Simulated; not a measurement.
# Mg4Gd2, PBE: a self-consistent calculation at fixed positions

Program: an electronic-structure code (development build), plane waves with its own PAW datasets. The cell is a known structure type with other elements put in, then strained and with its atoms displaced. It was generated, and needn't be a real material.

## Input

Lengths are in Å, energies in eV and positions fractional. Keys for the starting density, mixing and convergence are left out.

```yaml
crystal:
  lattice:
    - [-0.027758, 3.952395, 4.147969]
    - [4.073351, -0.003801, 4.124012]
    - [4.052372, 3.907459, 0.017178]
  atoms:
    - { symbol: Mg, position: [0.597203, 0.599429, 0.658606] }
    - { symbol: Mg, position: [0.131484, 0.610783, 0.633161] }
    - { symbol: Mg, position: [0.641919, 0.649615, 0.134593] }
    - { symbol: Mg, position: [0.629574, 0.102542, 0.644735] }
    - { symbol: Gd, position: [0.980978, 0.974127, 0.002455] }
    - { symbol: Gd, position: [0.271738, 0.280737, 0.205311] }
kpoints:
  mp_grid: { grid: [4, 4, 4], shift: [0.0, 0.0, 0.5] }
magnetization:
  spin_polarized: false
scf:
  occupations: { method: fermi_dirac }
  lower_state_search: "off"
hamiltonian:
  pseudopotentials: { kind: paw }
  xc: pbe
basis:
  ecutwfc: 420
```

## Result

- Free energy: -26344.9935 eV per cell, -4390.8322 eV per atom (its zero depends on the PAW datasets)
- Energy extrapolated to zero smearing: -26344.1758 eV per cell
- Valence electrons: 76
- k-points at the start of the run: 32
- Spin: not polarised

Electrons near each atom are the smooth valence density's integral over a sphere (radii in Å: Mg 1.40, Gd 1.40). The spheres may overlap, only waves up to 11 Å⁻¹ are summed, and the values aren't ionic charges.

| Atom | Electrons |
|---|---|
| Mg 1 | 9.18 |
| Mg 2 | 9.14 |
| Mg 3 | 9.17 |
| Mg 4 | 9.14 |
| Gd 5 | 15.93 |
| Gd 6 | 15.94 |

Long-wave Fourier components of the smooth valence density, as its integral over the cell times exp(-iG·r), in electrons:

| h k l | d, Å | Re | Im |
|---|---|---|---|
| 1 0 0 | 4.706 | -0.32 | -0.85 |
| 0 1 0 | 4.669 | -0.46 | 0.67 |
| 1 1 1 | 4.662 | -0.24 | 8.76 |
| 0 0 1 | 4.635 | 8.07 | 0.07 |
| 1 1 0 | 4.127 | -0.55 | 8.66 |
| 0 1 1 | 4.077 | 1.40 | 0.60 |
| 1 0 1 | 3.932 | 0.62 | -0.56 |
| 1 0 -1 | 2.903 | 18.9 | 0.80 |
| 1 2 1 | 2.898 | 18.6 | -3.68 |
| 2 1 1 | 2.861 | 18.9 | -2.99 |
| 1 -1 0 | 2.847 | 20.1 | 2.64 |
| 0 1 -1 | 2.832 | 18.4 | -0.45 |
| 1 1 2 | 2.813 | 19.7 | 6.61 |
| 2 1 0 | 2.486 | 20.1 | 19.8 |

This state isn't known to be the ground state.
